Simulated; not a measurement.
# O2NaCu, PBEsol +U: a self-consistent calculation at fixed positions

Program: an electronic-structure code (development build), plane waves with its own PAW datasets. The cell is strained, with displaced atoms. It was generated, and needn't be a real material.

## Input

Lengths are in Å, energies in eV and positions fractional. Keys for the starting density, mixing and convergence are left out.

```yaml
crystal:
  lattice:
    - [2.716453, -0.009092, 0.012196]
    - [1.340514, 5.188848, 0.014606]
    - [1.370974, -0.03262, 3.142986]
  atoms:
    - { symbol: O, position: [0.467131, 0.229564, 0.908475] }
    - { symbol: O, position: [0.579323, 0.771104, 0.090209] }
    - { symbol: Na, position: [0.020354, 0.499252, 0.493435] }
    - { symbol: Cu, position: [0.00121, 0.00676, 0.003684] }
kpoints:
  mp_grid: { grid: [7, 4, 6], shift: [0.5, 0.0, 0.0] }
magnetization:
  spin_polarized: true
scf:
  occupations: { method: fermi_dirac }
hamiltonian:
  pseudopotentials: { kind: paw }
  xc: pbesol
  hubbard:
    projectors: all-electron-ortho-atomic
    sites:
      - { species: Cu, l: d, u_eff: 6.07 }
      - { species: O, l: p, u_eff: 0.0 }
    v: [{ species: [Cu, O], l: [d, p], v: 0.53, r_cut: 2.11 }]
basis:
  ecutwfc: 420
```

## Result

- Free energy: -9183.8165 eV per cell, -2295.9541 eV per atom (its zero depends on the PAW datasets)
- Energy extrapolated to zero smearing: -9183.8161 eV per cell
- Valence electrons: 40
- k-points at the start of the run: 86
- Spin: collinear, with every site's spin moment under 0.01 μB

Electrons near each atom are the smooth valence density's integral over a sphere (radii in Å: O 0.95, Na 1.40, Cu 1.40). The spheres may overlap, only waves up to 11 Å⁻¹ are summed, and the values aren't ionic charges.

| Atom | Electrons |
|---|---|
| O 1 | 5.66 |
| O 2 | 5.62 |
| Na 3 | 8.52 |
| Cu 4 | 19.95 |

Long-wave Fourier components of the smooth valence density, as its integral over the cell times exp(-iG·r), in electrons:

| h k l | d, Å | Re | Im |
|---|---|---|---|
| 0 1 0 | 5.193 | 10.6 | -0.76 |
| 0 0 1 | 3.137 | 15.5 | -0.58 |
| 0 1 -1 | 2.694 | 16.5 | -0.48 |
| 0 1 1 | 2.676 | 25.1 | -0.60 |
| 0 2 0 | 2.597 | 11.8 | -1.05 |
| 1 0 1 | 2.436 | 2.41 | 0.76 |
| 1 1 1 | 2.426 | 12.5 | -0.49 |
| 1 0 0 | 2.419 | 11.9 | 0.16 |
| 1 1 0 | 2.415 | 3.47 | 0.61 |
| 1 -1 1 | 2.036 | 21.3 | -0.99 |
| 1 -1 0 | 2.022 | 7.47 | 0.90 |
| 1 2 1 | 2.018 | 8.30 | -1.25 |
| 1 2 0 | 2.016 | 21.7 | -2.44 |
| 0 2 -1 | 2.007 | 0.35 | -0.48 |

This state isn't known to be the ground state.
